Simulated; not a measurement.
# Ga2AgS4, PBE: a self-consistent calculation at fixed positions

Program: an electronic-structure code (development build), plane waves with its own PAW datasets. The cell is a known structure type with other elements put in, then strained and with its atoms displaced. It was generated, and needn't be a real material.

## Input

Lengths are in Å, energies in eV and positions fractional. Keys for the starting density, mixing and convergence are left out.

```yaml
crystal:
  lattice:
    - [-0.034237, 5.57189, -0.07407]
    - [5.453926, -0.034237, 0.060061]
    - [2.655589, 2.835736, -5.077793]
  atoms:
    - { symbol: Ga, position: [0.53985, 0.462408, 0.980676] }
    - { symbol: Ga, position: [0.746399, 0.262894, 0.505833] }
    - { symbol: Ag, position: [0.993567, 0.007176, 0.012175] }
    - { symbol: S, position: [0.394485, 0.410012, 0.724388] }
    - { symbol: S, position: [0.59737, 0.120295, 0.274839] }
    - { symbol: S, position: [0.854062, 0.876949, 0.747987] }
    - { symbol: S, position: [0.117725, 0.588629, 0.300408] }
kpoints:
  mp_grid: { grid: [4, 4, 4], shift: [0.5, 0.5, 0.5] }
magnetization:
  spin_polarized: false
scf:
  occupations: { method: fermi_dirac }
  lower_state_search: "off"
hamiltonian:
  pseudopotentials: { kind: paw }
  xc: pbe
basis:
  ecutwfc: 420
```

## Result

- Free energy: -18767.3316 eV per cell, -2681.0474 eV per atom (its zero depends on the PAW datasets)
- Energy extrapolated to zero smearing: -18767.2495 eV per cell
- Valence electrons: 69
- k-points at the start of the run: 32
- Spin: not polarised

Electrons near each atom are the smooth valence density's integral over a sphere (radii in Å: Ga 1.40, Ag 1.40, S 1.32). The spheres may overlap, only waves up to 11 Å⁻¹ are summed, and the values aren't ionic charges.

| Atom | Electrons |
|---|---|
| Ga 1 | 12.27 |
| Ga 2 | 12.44 |
| Ag 3 | 18.14 |
| S 4 | 5.42 |
| S 5 | 5.42 |
| S 6 | 5.34 |
| S 7 | 5.29 |

Long-wave Fourier components of the smooth valence density, as its integral over the cell times exp(-iG·r), in electrons:

| h k l | d, Å | Re | Im |
|---|---|---|---|
| 0 0 1 | 5.069 | 13.1 | 0.70 |
| 1 0 1 | 4.937 | 3.91 | -9.50 |
| 0 1 0 | 4.846 | 3.33 | -14.1 |
| 1 0 0 | 4.828 | 4.02 | 14.5 |
| 0 1 1 | 4.760 | 6.59 | 5.02 |
| 1 -1 0 | 3.920 | 13.5 | -3.52 |
| 1 1 1 | 3.873 | 14.6 | 1.09 |
| 1 -1 1 | 3.153 | 31.1 | 8.41 |
| 1 1 2 | 3.082 | 29.7 | -12.0 |
| 1 1 0 | 3.073 | 30.4 | 9.83 |
| 1 -1 -1 | 3.051 | 30.4 | -12.5 |
| 1 0 2 | 2.923 | 4.89 | 8.00 |
| 0 1 -1 | 2.900 | 5.50 | 8.23 |
| 1 0 -1 | 2.856 | 5.02 | -3.35 |

This state isn't known to be the ground state.
